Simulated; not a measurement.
# Li2K2Se2, Hartree-Fock: a self-consistent calculation at fixed positions

Program: an electronic-structure code (development build), plane waves with its own PAW datasets. The cell is strained, with displaced atoms. It was generated, and needn't be a real material.

## Input

Lengths are in Å, energies in eV and positions fractional. Keys for the starting density, mixing and convergence are left out.

```yaml
crystal:
  lattice:
    - [4.511826, -0.088337, 0.018619]
    - [-0.088337, 4.458719, 0.018302]
    - [0.029848, 0.029339, 7.155851]
  atoms:
    - { symbol: Li, position: [0.827103, 0.250798, 0.991841] }
    - { symbol: Li, position: [0.206849, 0.805263, 0.982405] }
    - { symbol: K, position: [0.193635, 0.26539, 0.617007] }
    - { symbol: K, position: [0.716087, 0.695012, 0.342166] }
    - { symbol: Se, position: [0.247707, 0.189462, 0.225595] }
    - { symbol: Se, position: [0.797799, 0.640218, 0.792468] }
kpoints:
  mp_grid: { grid: [2, 3, 2], shift: [0, 0, 0] }
magnetization:
  spin_polarized: false
scf:
  occupations: { method: gaussian, width: 0.1895 }
hamiltonian:
  pseudopotentials: { kind: paw }
  xc: hf
basis:
  ecutwfc: 420
```

## Result

The hybrid ran on the mesh above. Its free energy and density were then corrected to a 4×4×3 mesh, by adding the change that a PBE run showed between the two meshes.

- Free energy: -14316.6944 eV per cell, -2386.1157 eV per atom (its zero depends on the PAW datasets)
- Valence electrons: 56
- k-points at the start of the run: 8
- Spin: not polarised

Electrons near each atom are the smooth valence density's integral over a sphere (radii in Å: Li 1.40, K 1.40, Se 1.40). The spheres may overlap, only waves up to 11 Å⁻¹ are summed, and the values aren't ionic charges.

| Atom | Electrons |
|---|---|
| Li 1 | 2.85 |
| Li 2 | 2.75 |
| K 3 | 7.92 |
| K 4 | 7.86 |
| Se 5 | 15.17 |
| Se 6 | 15.20 |

Long-wave Fourier components of the smooth valence density, as the integral over the cell of the density times exp(-iG·r), in electrons:

| h k l | d, Å | Re | Im |
|---|---|---|---|
| 0 0 1 | 7.155 | 1.40 | -1.26 |
| 1 0 0 | 4.509 | 6.78 | -0.53 |
| 0 1 0 | 4.456 | -5.72 | -2.61 |
| 1 0 1 | 3.830 | -13.7 | 8.12 |
| 1 0 -1 | 3.800 | 16.9 | -3.93 |
| 0 1 1 | 3.797 | -11.5 | -9.05 |
| 0 1 -1 | 3.768 | 13.1 | 13.0 |
| 0 0 2 | 3.578 | -20.1 | 2.73 |
| 1 -1 0 | 3.234 | 24.0 | -12.4 |
| 1 1 0 | 3.109 | -26.7 | -13.7 |
| 1 -1 -1 | 2.947 | -9.04 | 1.23 |
| 1 -1 1 | 2.947 | -3.05 | -10.1 |
| 1 1 1 | 2.864 | 3.57 | 0.42 |
| 1 1 -1 | 2.839 | 6.42 | -1.10 |

This state isn't known to be the ground state.
